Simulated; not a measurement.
# S4OP, PBE: a self-consistent calculation at fixed positions

Program: an electronic-structure code (development build), plane waves with its own PAW datasets. The cell is a known structure type with other elements put in, at an estimated volume. It was generated, and needn't be a real material.

## Input

Lengths are in Å, energies in eV and positions fractional. Keys for the starting density, mixing and convergence are left out.

```yaml
crystal:
  lattice:
    - [0.0, 5.343197, 0.0]
    - [5.69941, 0.0, 0.0]
    - [2.849705, 2.671598, -4.600238]
  atoms:
    - { symbol: S, position: [0.405, 0.315, 0.77] }
    - { symbol: S, position: [0.825, 0.915, 0.77] }
    - { symbol: S, position: [0.595, 0.085, 0.23] }
    - { symbol: S, position: [0.175, 0.685, 0.23] }
    - { symbol: O, position: [0.5, 0.0, 0.0] }
    - { symbol: P, position: [0.0, 0.0, 0.0] }
kpoints:
  mp_grid: { grid: [4, 4, 4], shift: [0.0, 0.0, 0.0] }
magnetization:
  spin_polarized: false
scf:
  occupations: { method: cold, width: 0.1622 }
  lower_state_search: "off"
hamiltonian:
  pseudopotentials: { kind: paw }
  xc: pbe
basis:
  ecutwfc: 420
```

## Result

- Free energy: -4925.5057 eV per cell, -820.9176 eV per atom (its zero depends on the PAW datasets)
- Energy extrapolated to zero smearing: -4925.5018 eV per cell
- Valence electrons: 35
- k-points at the start of the run: 18
- Spin: not polarised

Electrons near each atom are the smooth valence density's integral over a sphere (radii in Å: S 1.32, O 0.95, P 1.39). The spheres may overlap, only waves up to 11 Å⁻¹ are summed, and the values aren't ionic charges.

| Atom | Electrons |
|---|---|
| S 1 | 5.28 |
| S 2 | 5.28 |
| S 3 | 5.28 |
| S 4 | 5.28 |
| O 5 | 5.62 |
| P 6 | 4.90 |

Long-wave Fourier components of the smooth valence density, as its integral over the cell times exp(-iG·r), in electrons:

| h k l | d, Å | Re | Im |
|---|---|---|---|
| 0 1 0 | 4.845 | 12.2 | 0.00 |
| 0 1 1 | 4.845 | 12.2 | 0.00 |
| 1 0 0 | 4.620 | -5.08 | 0.00 |
| 1 0 1 | 4.620 | -5.08 | 0.00 |
| 0 0 1 | 4.600 | 10.2 | 0.00 |
| 1 1 1 | 3.898 | -3.33 | 0.00 |
| 1 -1 0 | 3.898 | -3.33 | 0.00 |
| 1 1 0 | 2.974 | -2.58 | 9.14 |
| 1 1 2 | 2.974 | -2.58 | -9.14 |
| 1 -1 1 | 2.974 | -2.58 | 9.14 |
| 1 -1 -1 | 2.974 | -2.58 | -9.14 |
| 0 2 1 | 2.850 | -1.74 | 0.00 |
| 0 1 2 | 2.701 | 3.46 | 0.00 |
| 0 1 -1 | 2.701 | 3.46 | 0.00 |

This state isn't known to be the ground state.
